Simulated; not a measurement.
# Au4Be4, PBE: a self-consistent calculation at fixed positions

Program: an electronic-structure code (development build), plane waves with its own PAW datasets. The cell is strained, with displaced atoms. It was generated, and needn't be a real material.

## Input

Lengths are in Å, energies in eV and positions fractional. Keys for the starting density, mixing and convergence are left out.

```yaml
crystal:
  lattice:
    - [4.765346, 0.005741, -0.009913]
    - [0.005741, 4.556402, 0.059553]
    - [-0.009913, 0.059553, 4.558497]
  atoms:
    - { symbol: Au, position: [0.166301, 0.155001, 0.151507] }
    - { symbol: Au, position: [0.29673, 0.821755, 0.654423] }
    - { symbol: Au, position: [0.689523, 0.345984, 0.875413] }
    - { symbol: Au, position: [0.881752, 0.68713, 0.342082] }
    - { symbol: Be, position: [0.860935, 0.788093, 0.838795] }
    - { symbol: Be, position: [0.692238, 0.140492, 0.376515] }
    - { symbol: Be, position: [0.364836, 0.656743, 0.097074] }
    - { symbol: Be, position: [0.178008, 0.371752, 0.712793] }
kpoints:
  mp_grid: { grid: [4, 4, 4], shift: [0.0, 0.5, 0.5] }
magnetization:
  spin_polarized: false
scf:
  occupations: { method: fermi_dirac }
  lower_state_search: "off"
hamiltonian:
  pseudopotentials: { kind: paw }
  xc: pbe
basis:
  ecutwfc: 420
```

## Result

- Free energy: -52967.5984 eV per cell, -6620.9498 eV per atom (its zero depends on the PAW datasets)
- Energy extrapolated to zero smearing: -52967.5661 eV per cell
- Valence electrons: 84
- k-points at the start of the run: 32
- Spin: not polarised

Electrons near each atom are the smooth valence density's integral over a sphere (radii in Å: Au 1.40, Be 1.31). The spheres may overlap, only waves up to 11 Å⁻¹ are summed, and the values aren't ionic charges.

| Atom | Electrons |
|---|---|
| Au 1 | 18.18 |
| Au 2 | 18.30 |
| Au 3 | 18.16 |
| Au 4 | 18.26 |
| Be 5 | 2.51 |
| Be 6 | 2.05 |
| Be 7 | 2.33 |
| Be 8 | 2.49 |

Long-wave Fourier components of the smooth valence density, as its integral over the cell times exp(-iG·r), in electrons:

| h k l | d, Å | Re | Im |
|---|---|---|---|
| 1 0 0 | 4.765 | 9.03 | -3.31 |
| 0 0 1 | 4.557 | 3.20 | -1.16 |
| 0 1 0 | 4.555 | 0.22 | 3.01 |
| 1 0 -1 | 3.301 | -3.02 | 21.7 |
| 1 1 0 | 3.297 | 4.61 | -16.1 |
| 1 -1 0 | 3.289 | -2.48 | -23.9 |
| 1 0 1 | 3.287 | -2.37 | -14.4 |
| 0 1 1 | 3.265 | -2.79 | -27.4 |
| 0 1 -1 | 3.180 | -0.86 | -21.6 |
| 1 -1 -1 | 2.695 | 7.40 | 23.3 |
| 1 1 1 | 2.692 | 8.88 | 18.7 |
| 1 1 -1 | 2.651 | 2.20 | -29.7 |
| 1 -1 1 | 2.640 | 4.77 | -23.3 |
| 2 0 0 | 2.383 | -18.3 | 0.08 |

This state isn't known to be the ground state.
